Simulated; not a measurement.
# Ge5La2B4, PBE with spin-orbit coupling: a self-consistent calculation at fixed positions

Program: an electronic-structure code (development build), plane waves with its own PAW datasets. The cell is a known structure type with other elements put in, at an estimated volume. It was generated, and needn't be a real material.

## Input

Lengths are in Å, energies in eV and positions fractional. Keys for the starting density, mixing and convergence are left out.

```yaml
crystal:
  lattice:
    - [0.0, 5.716463, 0.0]
    - [5.193862, -2.858231, 0.0]
    - [1.243434, 2.858231, -5.961838]
  atoms:
    - { symbol: Ge, position: [0.466, 0.294, 0.862] }
    - { symbol: Ge, position: [0.034, 0.706, 0.138] }
    - { symbol: Ge, position: [0.534, 0.706, 0.138] }
    - { symbol: Ge, position: [0.966, 0.294, 0.862] }
    - { symbol: La, position: [0.0833, 0.8315, 0.6649] }
    - { symbol: La, position: [0.9167, 0.1685, 0.3351] }
    - { symbol: B, position: [0.381, 0.603, 0.841] }
    - { symbol: B, position: [0.619, 0.397, 0.159] }
    - { symbol: B, position: [0.459, 0.057, 0.139] }
    - { symbol: B, position: [0.541, 0.943, 0.861] }
    - { symbol: Ge, position: [0.5, 0.5, 0.5] }
kpoints:
  mp_grid: { grid: [4, 4, 3], shift: [0.0, 0.5, 0.5] }
magnetization:
  noncollinear: true
  spin_orbit: true
scf:
  occupations: { method: fermi_dirac }
hamiltonian:
  pseudopotentials: { kind: paw_fr }
  xc: pbe
basis:
  ecutwfc: 420
```

## Result

- Free energy: -34607.1453 eV per cell, -3146.1041 eV per atom (its zero depends on the PAW datasets)
- Energy extrapolated to zero smearing: -34607.0606 eV per cell
- Valence electrons: 104
- k-points at the start of the run: 24
- Spin: spinor wavefunctions, with every site's spin moment under 0.01 μB

Electrons near each atom are the smooth valence density's integral over a sphere (radii in Å: Ge 1.40, La 1.40, B 1.15). The spheres may overlap, only waves up to 11 Å⁻¹ are summed, and the values aren't ionic charges.

| Atom | Electrons |
|---|---|
| Ge 1 | 13.22 |
| Ge 2 | 13.22 |
| Ge 3 | 13.22 |
| Ge 4 | 13.22 |
| La 5 | 8.28 |
| La 6 | 8.28 |
| B 7 | 2.93 |
| B 8 | 2.93 |
| B 9 | 2.92 |
| B 10 | 2.92 |
| Ge 11 | 13.20 |

Long-wave Fourier components of the smooth valence density, as its integral over the cell times exp(-iG·r), in electrons:

| h k l | d, Å | Re | Im |
|---|---|---|---|
| 0 0 1 | 5.962 | 17.3 | 0.00 |
| 0 1 0 | 5.085 | -17.3 | 0.00 |
| 1 0 1 | 4.771 | 8.87 | 0.00 |
| 1 -1 0 | 4.771 | 8.89 | 0.00 |
| 1 0 0 | 4.442 | -7.21 | 0.00 |
| 1 -1 1 | 4.442 | -7.19 | 0.00 |
| 0 1 1 | 4.330 | 21.6 | 0.00 |
| 0 1 -1 | 3.529 | -19.4 | 0.00 |
| 1 0 2 | 3.271 | -15.4 | 0.00 |
| 1 -1 -1 | 3.271 | -15.4 | 0.00 |
| 0 0 2 | 2.981 | -2.31 | 0.00 |
| 1 0 -1 | 2.966 | -0.78 | 0.00 |
| 1 -1 2 | 2.966 | -0.81 | 0.00 |
| 1 1 1 | 2.954 | -16.6 | 0.00 |

This state isn't known to be the ground state.
